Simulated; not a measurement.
# KF2, r2SCAN: a self-consistent calculation at fixed positions

Program: an electronic-structure code (development build), plane waves with its own PAW datasets. The system is an isolated atom, molecule or cluster in a periodic box.

## Input

Lengths are in Å, energies in eV and positions fractional. Keys for the starting density, mixing and convergence are left out.

```yaml
crystal:
  lattice:
    - [13.556911, 0.0, 0.0]
    - [0.0, 13.556911, 0.0]
    - [0.0, 0.0, 13.556911]
  atoms:
    - { symbol: K, position: [0.5, 0.5, 0.5], spin: 1.0 }
    - { symbol: F, position: [0.5, 0.5, 0.680808764] }
    - { symbol: F, position: [0.5, 0.5, 0.319191236] }
kpoints:
  mp_grid: { grid: [1, 1, 1], shift: [0.0, 0.0, 0.0] }
magnetization:
  spin_polarized: true
scf:
  occupations: { method: fermi_dirac, width: 0.068 }
hamiltonian:
  pseudopotentials: { kind: paw }
  xc: r2scan
basis:
  ecutwfc: 500
```

## Result

- Free energy: -3160.0005 eV per cell, -1053.3335 eV per atom (its zero depends on the PAW datasets)
- Energy extrapolated to zero smearing: -3159.9841 eV per cell
- Valence electrons: 23
- k-points at the start of the run: 1
- Spin: collinear
- Total spin moment of the cell: about 1.0 μB

Electrons near each atom are the smooth valence density's integral over a sphere (radii in Å: K 1.40, F 0.96). The spheres may overlap, only waves up to 11 Å⁻¹ are summed, and the values aren't ionic charges. The spin moments are the program's own, from other spheres that don't overlap.

| Atom | Electrons | Spin moment, μB |
|---|---|---|
| K 1 | 7.82 | 0.02 |
| F 2 | 6.50 | 0.49 |
| F 3 | 6.50 | 0.49 |

Long-wave Fourier components of the smooth valence density, as its integral over the cell times exp(-iG·r), in electrons:

| h k l | d, Å | Re | Im |
|---|---|---|---|
| 0 0 1 | 13.557 | -14.1 | 0.00 |
| 0 1 0 | 13.557 | -22.6 | 0.00 |
| 1 0 0 | 13.557 | -22.6 | 0.00 |
| 0 1 1 | 9.586 | 13.8 | 0.00 |
| 0 1 -1 | 9.586 | 13.8 | 0.00 |
| 1 0 1 | 9.586 | 13.8 | 0.00 |
| 1 0 -1 | 9.586 | 13.8 | 0.00 |
| 1 1 0 | 9.586 | 22.1 | 0.00 |
| 1 -1 0 | 9.586 | 22.1 | 0.00 |
| 1 1 1 | 7.827 | -13.6 | 0.00 |
| 1 1 -1 | 7.827 | -13.6 | 0.00 |
| 1 -1 1 | 7.827 | -13.6 | 0.00 |
| 1 -1 -1 | 7.827 | -13.6 | 0.00 |
| 0 0 2 | 6.779 | -1.62 | 0.00 |

This state isn't known to be the ground state.
